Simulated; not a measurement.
# Ag6In2, PBEsol: a self-consistent calculation at fixed positions

Program: an electronic-structure code (development build), plane waves with its own PAW datasets. The cell is a crystal's, with a point defect. It was generated, and needn't be a real material.

## Input

Lengths are in Å, energies in eV and positions fractional. Keys for the starting density, mixing and convergence are left out.

```yaml
crystal:
  lattice:
    - [8.058082, 0.051418, 0.122775]
    - [0.025709, 4.129216, 0.000689]
    - [0.061387, 0.000689, 4.14217]
  atoms:
    - { symbol: Ag, position: [0.99203, 0.007649, 0.998476] }
    - { symbol: In, position: [0.48053, 0.006698, 0.992565] }
    - { symbol: In, position: [0.010362, 0.49291, 0.50489] }
    - { symbol: Ag, position: [0.507082, 0.4995, 0.514911] }
    - { symbol: Ag, position: [0.251293, 0.983288, 0.507482] }
    - { symbol: Ag, position: [0.756314, 0.992821, 0.513396] }
    - { symbol: Ag, position: [0.249972, 0.489439, 0.002642] }
    - { symbol: Ag, position: [0.749789, 0.49159, 0.968352] }
kpoints:
  mp_grid: { grid: [3, 4, 4], shift: [0.5, 0.0, 0.5] }
magnetization:
  spin_polarized: false
scf:
  occupations: { method: fermi_dirac, width: 0.0157 }
  lower_state_search: "off"
hamiltonian:
  pseudopotentials: { kind: paw }
  xc: pbesol
basis:
  ecutwfc: 420
```

## Result

- Free energy: -56184.4285 eV per cell, -7023.0536 eV per atom (its zero depends on the PAW datasets)
- Energy extrapolated to zero smearing: -56184.4263 eV per cell
- Valence electrons: 140
- k-points at the start of the run: 24
- Spin: not polarised

Electrons near each atom are the smooth valence density's integral over a sphere (radii in Å: Ag 1.40, In 1.40). The spheres may overlap, only waves up to 11 Å⁻¹ are summed, and the values aren't ionic charges.

| Atom | Electrons |
|---|---|
| Ag 1 | 18.18 |
| In 2 | 11.59 |
| In 3 | 11.59 |
| Ag 4 | 18.17 |
| Ag 5 | 18.21 |
| Ag 6 | 18.16 |
| Ag 7 | 18.21 |
| Ag 8 | 18.17 |

Long-wave Fourier components of the smooth valence density, as its integral over the cell times exp(-iG·r), in electrons:

| h k l | d, Å | Re | Im |
|---|---|---|---|
| 1 0 0 | 8.055 | 0.60 | -0.53 |
| 0 0 1 | 4.141 | -0.17 | 7.03 |
| 0 1 0 | 4.129 | -0.06 | -1.13 |
| 2 0 0 | 4.027 | -11.7 | 2.61 |
| 1 0 1 | 3.728 | 6.94 | -1.98 |
| 1 1 0 | 3.693 | 12.2 | -1.03 |
| 1 -1 0 | 3.656 | 10.9 | 0.27 |
| 1 0 -1 | 3.639 | 14.1 | 0.65 |
| 2 0 1 | 2.931 | -0.03 | 1.84 |
| 0 1 1 | 2.924 | -9.62 | -5.41 |
| 0 1 -1 | 2.924 | -9.70 | -2.31 |
| 2 1 0 | 2.901 | -0.08 | 4.63 |
| 2 -1 0 | 2.865 | -0.13 | 7.80 |
| 2 0 -1 | 2.845 | 0.08 | 5.75 |

This state isn't known to be the ground state.
